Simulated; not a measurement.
# NiO2Ag2, r2SCAN +U: a self-consistent calculation at fixed positions

Program: an electronic-structure code (development build), plane waves with its own PAW datasets. The cell is strained, with displaced atoms. It was generated, and needn't be a real material.

## Input

Lengths are in Å, energies in eV and positions fractional. Keys for the starting density, mixing and convergence are left out.

```yaml
crystal:
  lattice:
    - [-0.012368, 3.003948, 0.001614]
    - [2.607893, -1.512685, 0.006377]
    - [-0.896267, 1.501098, -8.315614]
  atoms:
    - { symbol: Ni, position: [0.000522, 0.014745, 0.001168] }
    - { symbol: O, position: [0.396628, 0.663392, 0.879509] }
    - { symbol: O, position: [0.610334, 0.351446, 0.12492] }
    - { symbol: Ag, position: [0.797501, 0.228639, 0.635925] }
    - { symbol: Ag, position: [0.223042, 0.788363, 0.361838] }
kpoints:
  mp_grid: { grid: [7, 7, 2], shift: [0.5, 0.5, 0.5] }
magnetization:
  spin_polarized: true
scf:
  occupations: { method: fermi_dirac, width: 0.0451 }
hamiltonian:
  pseudopotentials: { kind: paw }
  xc: r2scan
  hubbard:
    projectors: all-electron-ortho-atomic
    sites: [{ species: Ni, l: d, u: 2.01, j: 0.81 }]
basis:
  ecutwfc: 500
```

## Result

- Free energy: -22187.6627 eV per cell, -4437.5325 eV per atom (its zero depends on the PAW datasets)
- Energy extrapolated to zero smearing: -22187.6575 eV per cell
- Valence electrons: 68
- k-points at the start of the run: 49
- Spin: collinear
- Total spin moment of the cell: about 1.0 μB

Electrons near each atom are the smooth valence density's integral over a sphere (radii in Å: Ni 1.38, O 0.95, Ag 1.40). The spheres may overlap, only waves up to 11 Å⁻¹ are summed, and the values aren't ionic charges. The spin moments are the program's own, from other spheres that don't overlap.

| Atom | Electrons | Spin moment, μB |
|---|---|---|
| Ni 1 | 17.94 | 1.22 |
| O 2 | 5.60 | -0.14 |
| O 3 | 5.60 | -0.14 |
| Ag 4 | 17.92 | 0.00 |
| Ag 5 | 17.92 | -0.01 |

Eigenvalues of the Hubbard occupation matrices (spin up; spin down):

- Ni 1 3d: 0.80 0.93 0.99 0.99 0.99; 0.21 0.26 0.99 1.00 1.00

Long-wave Fourier components of the smooth valence density, as the integral over the cell of the density times exp(-iG·r), in electrons:

| h k l | d, Å | Re | Im |
|---|---|---|---|
| 0 0 1 | 8.314 | 2.19 | -0.41 |
| 0 0 2 | 4.157 | 11.0 | -0.29 |
| 0 0 3 | 2.771 | 27.2 | 0.38 |
| 1 -1 1 | 2.597 | 12.8 | 0.93 |
| 0 1 0 | 2.586 | 12.1 | -1.17 |
| 1 0 0 | 2.579 | 11.4 | -0.24 |
| 1 -1 0 | 2.554 | -8.53 | 1.31 |
| 0 1 -1 | 2.550 | -5.43 | 0.06 |
| 1 0 1 | 2.536 | -8.22 | 1.03 |
| 1 -1 2 | 2.410 | 15.8 | 0.95 |
| 1 0 -1 | 2.397 | 16.7 | -0.76 |
| 0 1 1 | 2.396 | 17.5 | -1.35 |
| 0 1 -2 | 2.312 | 36.3 | -2.29 |
| 1 -1 -1 | 2.311 | 34.3 | 0.96 |

This state isn't known to be the ground state.
